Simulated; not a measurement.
# C3Mo2Sc2, a composed functional: a self-consistent calculation at fixed positions

Program: an electronic-structure code (development build), plane waves with its own PAW datasets. The cell is a known structure type with other elements put in, then strained and with its atoms displaced. It was generated, and needn't be a real material.

## Input

Lengths are in Å, energies in eV and positions fractional. Keys for the starting density, mixing and convergence are left out.

```yaml
crystal:
  lattice:
    - [-0.067231, 3.106029, 0.018353]
    - [5.48235, -1.670617, 0.062268]
    - [1.890661, -0.071299, -4.9737]
  atoms:
    - { symbol: C, position: [0.763783, 0.509341, 0.71764] }
    - { symbol: C, position: [0.275782, 0.501874, 0.284086] }
    - { symbol: C, position: [0.96229, 0.003402, 0.983962] }
    - { symbol: Mo, position: [0.135894, 0.313965, 0.658361] }
    - { symbol: Mo, position: [0.870039, 0.683511, 0.318049] }
    - { symbol: Sc, position: [0.371003, 0.788423, 0.818257] }
    - { symbol: Sc, position: [0.651041, 0.235025, 0.176665] }
kpoints:
  mp_grid: { grid: [6, 4, 4], shift: [0.0, 0.5, 0.0] }
magnetization:
  spin_polarized: false
scf:
  occupations: { method: fermi_dirac }
  lower_state_search: "off"
hamiltonian:
  pseudopotentials: { kind: paw }
  xc:
    exchange: { pbe: { weight: 1.0, kappa: 1.033, mu: 0.1384 } }
    correlation: lda
basis:
  ecutwfc: 420
```

## Result

- Free energy: -14923.5092 eV per cell, -2131.9299 eV per atom (its zero depends on the PAW datasets)
- Energy extrapolated to zero smearing: -14923.4683 eV per cell
- Valence electrons: 62
- k-points at the start of the run: 48
- Spin: not polarised

Electrons near each atom are the smooth valence density's integral over a sphere (radii in Å: C 1.06, Mo 1.40, Sc 1.40). The spheres may overlap, only waves up to 11 Å⁻¹ are summed, and the values aren't ionic charges.

| Atom | Electrons |
|---|---|
| C 1 | 4.25 |
| C 2 | 4.52 |
| C 3 | 4.05 |
| Mo 4 | 13.78 |
| Mo 5 | 13.83 |
| Sc 6 | 9.92 |
| Sc 7 | 9.87 |

Long-wave Fourier components of the smooth valence density, as its integral over the cell times exp(-iG·r), in electrons:

| h k l | d, Å | Re | Im |
|---|---|---|---|
| 0 1 0 | 5.116 | -9.35 | -0.13 |
| 0 0 1 | 4.998 | -1.09 | -0.32 |
| 0 1 1 | 4.409 | 11.5 | 2.72 |
| 0 1 -1 | 3.086 | 6.41 | -0.83 |
| 1 -1 0 | 3.000 | -1.97 | 0.39 |
| 1 0 0 | 2.941 | 4.47 | 0.99 |
| 1 -1 -1 | 2.711 | 7.00 | -0.13 |
| 0 2 1 | 2.679 | -10.9 | 0.83 |
| 1 0 1 | 2.636 | 7.03 | 1.24 |
| 0 1 2 | 2.628 | -11.2 | -0.55 |
| 0 2 0 | 2.558 | -12.9 | 1.00 |
| 0 0 2 | 2.499 | -15.0 | -0.71 |
| 1 -1 1 | 2.453 | -15.4 | -0.47 |
| 1 0 -1 | 2.444 | -16.3 | 1.77 |

This state isn't known to be the ground state.
